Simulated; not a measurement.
# Ba2S4Cl2Sb2, LDA: a self-consistent calculation at fixed positions

Program: an electronic-structure code (development build), plane waves with its own PAW datasets. The cell is a known structure type with other elements put in, at an estimated volume. It was generated, and needn't be a real material.

## Input

Lengths are in Å, energies in eV and positions fractional. Keys for the starting density, mixing and convergence are left out.

```yaml
crystal:
  lattice:
    - [6.206113, 0.0, 0.0]
    - [3.103056, -6.787041, 0.0]
    - [0.0, 0.0, -5.850659]
  atoms:
    - { symbol: Ba, position: [0.8711, 0.2578, 0.75] }
    - { symbol: Ba, position: [0.1289, 0.7422, 0.25] }
    - { symbol: S, position: [0.2839, 0.0, 0.0] }
    - { symbol: S, position: [0.7161, 0.0, 0.5] }
    - { symbol: S, position: [0.7161, 0.0, 0.0] }
    - { symbol: S, position: [0.2839, 0.0, 0.5] }
    - { symbol: Cl, position: [0.2468, 0.5064, 0.75] }
    - { symbol: Cl, position: [0.7532, 0.4936, 0.25] }
    - { symbol: Sb, position: [0.5694, 0.8612, 0.75] }
    - { symbol: Sb, position: [0.4306, 0.1388, 0.25] }
kpoints:
  mp_grid: { grid: [3, 3, 3], shift: [0.0, 0.5, 0.0] }
magnetization:
  spin_polarized: false
scf:
  occupations: { method: fermi_dirac, width: 0.0386 }
  lower_state_search: "off"
hamiltonian:
  pseudopotentials: { kind: paw }
  xc: lda
basis:
  ecutwfc: 420
```

## Result

- Free energy: -29802.1354 eV per cell, -2980.2135 eV per atom (its zero depends on the PAW datasets)
- Energy extrapolated to zero smearing: -29802.1354 eV per cell
- Valence electrons: 88
- k-points at the start of the run: 8
- Spin: not polarised

Electrons near each atom are the smooth valence density's integral over a sphere (radii in Å: Ba 1.40, S 1.32, Cl 1.28, Sb 1.40). The spheres may overlap, only waves up to 11 Å⁻¹ are summed, and the values aren't ionic charges.

| Atom | Electrons |
|---|---|
| Ba 1 | 7.43 |
| Ba 2 | 7.43 |
| S 3 | 5.94 |
| S 4 | 5.94 |
| S 5 | 5.94 |
| S 6 | 5.94 |
| Cl 7 | 6.14 |
| Cl 8 | 6.14 |
| Sb 9 | 13.99 |
| Sb 10 | 13.99 |

Long-wave Fourier components of the smooth valence density, as its integral over the cell times exp(-iG·r), in electrons:

| h k l | d, Å | Re | Im |
|---|---|---|---|
| 0 1 0 | 6.787 | 24.3 | 0.00 |
| 1 0 0 | 5.644 | -16.7 | 0.00 |
| 1 1 0 | 5.644 | -16.7 | 0.00 |
| 0 1 1 | 4.431 | -6.19 | 0.00 |
| 0 1 -1 | 4.431 | 6.19 | 0.00 |
| 1 0 1 | 4.062 | -7.12 | 0.00 |
| 1 0 -1 | 4.062 | 7.12 | 0.00 |
| 1 1 1 | 4.062 | 7.12 | 0.00 |
| 1 1 -1 | 4.062 | -7.12 | 0.00 |
| 1 2 0 | 3.656 | -15.6 | 0.00 |
| 1 -1 0 | 3.656 | -15.6 | 0.00 |
| 0 2 0 | 3.393 | 9.27 | 0.00 |
| 2 1 0 | 3.103 | 22.6 | 0.00 |
| 1 2 1 | 3.100 | 29.8 | 0.00 |

This state isn't known to be the ground state.
